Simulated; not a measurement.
# In2Li4Au2, a composed functional: a self-consistent calculation at fixed positions

Program: an electronic-structure code (development build), plane waves with its own PAW datasets. The cell is strained, with displaced atoms. It was generated, and needn't be a real material.

## Input

Lengths are in Å, energies in eV and positions fractional. Keys for the starting density, mixing and convergence are left out.

```yaml
crystal:
  lattice:
    - [-3.303058, 0.090143, 3.356848]
    - [3.221787, 0.020721, 3.275577]
    - [-0.069422, 6.707902, 0.110864]
  atoms:
    - { symbol: In, position: [0.984291, 0.000218, 0.000196] }
    - { symbol: In, position: [0.49105, 0.50116, 0.488102] }
    - { symbol: Li, position: [0.021253, 0.502506, 0.257391] }
    - { symbol: Li, position: [0.504432, 0.986446, 0.749795] }
    - { symbol: Au, position: [0.985953, 0.500319, 0.757178] }
    - { symbol: Au, position: [0.502557, 0.992315, 0.256182] }
    - { symbol: Li, position: [0.997721, 0.995032, 0.487489] }
    - { symbol: Li, position: [0.49906, 0.501467, 0.993926] }
kpoints:
  mp_grid: { grid: [4, 4, 3], shift: [0.5, 0.0, 0.5] }
magnetization:
  spin_polarized: false
scf:
  occupations: { method: fermi_dirac }
  lower_state_search: "off"
hamiltonian:
  pseudopotentials: { kind: paw }
  xc: { exchange: slater, correlation: lda }
basis:
  ecutwfc: 420
```

## Result

- Free energy: -37454.7191 eV per cell, -4681.8399 eV per atom (its zero depends on the PAW datasets)
- Energy extrapolated to zero smearing: -37454.6894 eV per cell
- Valence electrons: 76
- k-points at the start of the run: 24
- Spin: not polarised

Electrons near each atom are the smooth valence density's integral over a sphere (radii in Å: In 1.40, Li 1.40, Au 1.40). The spheres may overlap, only waves up to 11 Å⁻¹ are summed, and the values aren't ionic charges.

| Atom | Electrons |
|---|---|
| In 1 | 11.52 |
| In 2 | 11.53 |
| Li 3 | 2.65 |
| Li 4 | 2.61 |
| Au 5 | 17.82 |
| Au 6 | 17.85 |
| Li 7 | 2.66 |
| Li 8 | 2.66 |

Long-wave Fourier components of the smooth valence density, as its integral over the cell times exp(-iG·r), in electrons:

| h k l | d, Å | Re | Im |
|---|---|---|---|
| 0 0 1 | 6.704 | 0.02 | -0.97 |
| 1 0 0 | 4.706 | -0.10 | 1.82 |
| 0 1 0 | 4.594 | -0.03 | 1.16 |
| 1 0 1 | 3.923 | 13.8 | 26.0 |
| 0 1 1 | 3.804 | 13.3 | -23.4 |
| 1 0 -1 | 3.785 | 16.2 | -22.6 |
| 0 1 -1 | 3.775 | 12.2 | 23.0 |
| 0 0 2 | 3.352 | -9.06 | 3.98 |
| 1 1 0 | 3.314 | -8.94 | -0.05 |
| 1 -1 0 | 3.261 | -8.81 | 1.43 |
| 1 1 1 | 3.010 | 1.07 | -0.41 |
| 1 -1 1 | 2.956 | 1.85 | -0.38 |
| 1 1 -1 | 2.933 | -1.01 | 0.83 |
| 1 -1 -1 | 2.909 | -1.79 | 0.84 |

This state isn't known to be the ground state.
